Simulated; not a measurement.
# Si4Ru4Er2, r2SCAN: a self-consistent calculation at fixed positions

Program: an electronic-structure code (development build), plane waves with its own PAW datasets. The cell is disordered. It was generated, and needn't be a real material.

## Input

Lengths are in Å, energies in eV and positions fractional. Keys for the starting density, mixing and convergence are left out.

```yaml
crystal:
  lattice:
    - [5.353674, 0.720173, 0.213112]
    - [-0.529519, 5.42501, -0.7358]
    - [-0.085112, 1.109845, 5.664371]
  atoms:
    - { symbol: Si, position: [0.373414, 0.366828, 0.36477] }
    - { symbol: Si, position: [0.820912, 0.54455, 0.02642] }
    - { symbol: Si, position: [0.300795, 0.713701, 0.037068] }
    - { symbol: Si, position: [0.787967, 0.616902, 0.397814] }
    - { symbol: Ru, position: [0.265399, 0.744064, 0.620899] }
    - { symbol: Ru, position: [0.002193, 0.346797, 0.664863] }
    - { symbol: Ru, position: [0.802521, 0.869933, 0.726092] }
    - { symbol: Ru, position: [0.529031, 0.958706, 0.279797] }
    - { symbol: Er, position: [0.493734, 0.292786, 0.814861] }
    - { symbol: Er, position: [0.026012, 0.062363, 0.260573] }
kpoints:
  mp_grid: { grid: [4, 4, 3], shift: [0.5, 0.5, 0.0] }
magnetization:
  spin_polarized: false
scf:
  occupations: { method: fermi_dirac }
  lower_state_search: standard
hamiltonian:
  pseudopotentials: { kind: paw }
  xc: r2scan
basis:
  ecutwfc: 500
```

## Result

- Free energy: -50312.1070 eV per cell, -5031.2107 eV per atom (its zero depends on the PAW datasets)
- Energy extrapolated to zero smearing: -50311.6889 eV per cell
- Valence electrons: 124
- k-points at the start of the run: 24
- Spin: not polarised

Electrons near each atom are the smooth valence density's integral over a sphere (radii in Å: Si 1.40, Ru 1.40, Er 1.40). The spheres may overlap, only waves up to 11 Å⁻¹ are summed, and the values aren't ionic charges.

| Atom | Electrons |
|---|---|
| Si 1 | 3.53 |
| Si 2 | 3.64 |
| Si 3 | 3.50 |
| Si 4 | 3.87 |
| Ru 5 | 15.19 |
| Ru 6 | 15.30 |
| Ru 7 | 15.15 |
| Ru 8 | 15.41 |
| Er 9 | 20.20 |
| Er 10 | 20.24 |

Long-wave Fourier components of the smooth valence density, as its integral over the cell times exp(-iG·r), in electrons:

| h k l | d, Å | Re | Im |
|---|---|---|---|
| 0 0 1 | 5.756 | -14.0 | 15.0 |
| 0 1 0 | 5.488 | 19.6 | -6.46 |
| 1 0 0 | 5.397 | 2.12 | -1.61 |
| 0 1 1 | 4.093 | 0.72 | -36.6 |
| 1 0 1 | 4.035 | -13.8 | -0.83 |
| 1 1 0 | 3.903 | 4.69 | 5.94 |
| 0 1 -1 | 3.861 | -5.99 | 17.6 |
| 1 0 -1 | 3.846 | -7.72 | 12.5 |
| 1 -1 0 | 3.796 | 4.10 | 6.26 |
| 1 1 1 | 3.351 | -23.7 | 6.96 |
| 1 -1 -1 | 3.178 | 1.10 | -7.28 |
| 1 -1 1 | 3.159 | 16.4 | -17.4 |
| 1 1 -1 | 3.122 | 23.1 | 10.3 |
| 0 0 2 | 2.878 | -43.4 | -3.52 |

This state isn't known to be the ground state.
